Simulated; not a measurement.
# F6PK, PBE: a self-consistent calculation at fixed positions

Program: an electronic-structure code (development build), plane waves with its own PAW datasets. The cell is a known structure type with other elements put in, at an estimated volume. It was generated, and needn't be a real material.

## Input

Lengths are in Å, energies in eV and positions fractional. Keys for the starting density, mixing and convergence are left out.

```yaml
crystal:
  lattice:
    - [3.610909, 2.08476, 2.368966]
    - [-3.610909, 2.08476, 2.368966]
    - [0.0, -4.169519, 2.368966]
  atoms:
    - { symbol: F, position: [0.265, 0.265, 0.926] }
    - { symbol: F, position: [0.926, 0.265, 0.265] }
    - { symbol: F, position: [0.265, 0.926, 0.265] }
    - { symbol: F, position: [0.074, 0.735, 0.735] }
    - { symbol: F, position: [0.735, 0.735, 0.074] }
    - { symbol: F, position: [0.735, 0.074, 0.735] }
    - { symbol: P, position: [0.0, 0.0, 0.0] }
    - { symbol: K, position: [0.5, 0.5, 0.5] }
kpoints:
  mp_grid: { grid: [4, 4, 4], shift: [0.0, 0.0, 0.0] }
magnetization:
  spin_polarized: false
scf:
  occupations: { method: fermi_dirac }
  lower_state_search: "off"
hamiltonian:
  pseudopotentials: { kind: paw }
  xc: pbe
basis:
  ecutwfc: 420
```

## Result

- Free energy: -7147.4979 eV per cell, -893.4372 eV per atom (its zero depends on the PAW datasets)
- Energy extrapolated to zero smearing: -7147.4979 eV per cell
- Valence electrons: 56
- k-points at the start of the run: 13
- Spin: not polarised

Electrons near each atom are the smooth valence density's integral over a sphere (radii in Å: F 0.96, P 1.39, K 1.40). The spheres may overlap, only waves up to 11 Å⁻¹ are summed, and the values aren't ionic charges.

| Atom | Electrons |
|---|---|
| F 1 | 6.70 |
| F 2 | 6.70 |
| F 3 | 6.70 |
| F 4 | 6.70 |
| F 5 | 6.70 |
| F 6 | 6.70 |
| P 7 | 6.85 |
| K 8 | 7.83 |

Long-wave Fourier components of the smooth valence density, as its integral over the cell times exp(-iG·r), in electrons:

| h k l | d, Å | Re | Im |
|---|---|---|---|
| 0 1 0 | 4.695 | 4.99 | 0.00 |
| 1 0 0 | 4.695 | 4.99 | 0.00 |
| 0 0 1 | 4.695 | 4.99 | 0.00 |
| 0 1 -1 | 3.611 | 7.08 | 0.00 |
| 1 0 -1 | 3.611 | 7.08 | 0.00 |
| 1 -1 0 | 3.611 | 7.08 | 0.00 |
| 1 1 0 | 3.090 | 3.77 | 0.00 |
| 0 1 1 | 3.090 | 3.77 | 0.00 |
| 1 0 1 | 3.090 | 3.77 | 0.00 |
| 1 1 -1 | 2.862 | 6.79 | 0.00 |
| 1 -1 1 | 2.862 | 6.79 | 0.00 |
| 1 -1 -1 | 2.862 | 6.79 | 0.00 |
| 1 1 1 | 2.369 | -30.1 | 0.00 |
| 0 2 0 | 2.348 | -8.19 | 0.00 |

This state isn't known to be the ground state.
